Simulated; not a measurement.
# Nd4Ni4, PBE +U: a self-consistent calculation at fixed positions

Program: an electronic-structure code (development build), plane waves with its own PAW datasets. The cell matches entry 1535732 of the Crystallography Open Database, at 1.014 times its volume per atom.

## Input

Lengths are in Å, energies in eV and positions fractional. Keys for the starting density, mixing and convergence are left out.

```yaml
crystal:
  lattice:
    - [5.40982451, 0.0, 0.0]
    - [0.0, 5.40982451, 0.0]
    - [0.0, 0.0, 7.65152556]
  atoms:
    - { symbol: Nd, position: [0.974, 0.033, 0.25], spin: 3.0 }
    - { symbol: Nd, position: [0.026, 0.967, 0.75], spin: 3.0 }
    - { symbol: Nd, position: [0.474, 0.467, 0.75], spin: 3.0 }
    - { symbol: Nd, position: [0.526, 0.533, 0.25], spin: 3.0 }
    - { symbol: Ni, position: [0.5, 0.0, 0.0], spin: 2.0 }
    - { symbol: Ni, position: [0.5, 0.0, 0.5], spin: 2.0 }
    - { symbol: Ni, position: [0.0, 0.5, 0.0], spin: 2.0 }
    - { symbol: Ni, position: [0.0, 0.5, 0.5], spin: 2.0 }
kpoints:
  mp_grid: { grid: [4, 4, 3], shift: [0.0, 0.0, 0.5] }
magnetization:
  spin_polarized: true
scf:
  occupations: { method: fermi_dirac }
hamiltonian:
  pseudopotentials: { kind: paw }
  xc: pbe
  hubbard:
    projectors: all-electron-ortho-atomic
    sites: [{ species: Ni, l: d, u_eff: 4.54 }]
basis:
  ecutwfc: 420
```

## Result

- Free energy: -52675.5502 eV per cell, -6584.4438 eV per atom (its zero depends on the PAW datasets)
- Energy extrapolated to zero smearing: -52675.1751 eV per cell
- Valence electrons: 128
- k-points at the start of the run: 18
- Spin: collinear
- Total spin moment of the cell: about 12.6 μB

Electrons near each atom are the smooth valence density's integral over a sphere (radii in Å: Nd 1.40, Ni 1.38). The spheres may overlap, only waves up to 11 Å⁻¹ are summed, and the values aren't ionic charges. The spin moments are the program's own, from other spheres that don't overlap.

| Atom | Electrons | Spin moment, μB |
|---|---|---|
| Nd 1 | 11.50 | 3.59 |
| Nd 2 | 11.50 | 3.59 |
| Nd 3 | 11.50 | 3.59 |
| Nd 4 | 11.50 | 3.59 |
| Ni 5 | 17.15 | -0.91 |
| Ni 6 | 17.15 | -0.91 |
| Ni 7 | 17.15 | -0.91 |
| Ni 8 | 17.15 | -0.91 |

Long-wave Fourier components of the smooth valence density, as the integral over the cell of the density times exp(-iG·r), in electrons:

| h k l | d, Å | Re | Im |
|---|---|---|---|
| 1 0 1 | 4.417 | 6.17 | 0.00 |
| 1 0 -1 | 4.417 | -6.17 | 0.00 |
| 0 0 2 | 3.826 | 26.5 | 0.00 |
| 1 1 0 | 3.825 | -27.5 | 0.00 |
| 1 -1 0 | 3.825 | -27.5 | 0.00 |
| 1 1 1 | 3.422 | -6.18 | 0.00 |
| 1 1 -1 | 3.422 | 6.18 | 0.00 |
| 1 -1 1 | 3.422 | 6.18 | 0.00 |
| 1 -1 -1 | 3.422 | -6.18 | 0.00 |
| 1 1 2 | 2.705 | -73.8 | 0.00 |
| 1 1 -2 | 2.705 | -73.8 | 0.00 |
| 1 -1 2 | 2.705 | -73.8 | 0.00 |
| 1 -1 -2 | 2.705 | -73.8 | 0.00 |
| 0 2 0 | 2.705 | 72.5 | 0.00 |

A later search on this cell and these settings reached a lower state, so the state above isn't the ground state. An open f shell has many self-consistent states, and a run often ends in a higher one.
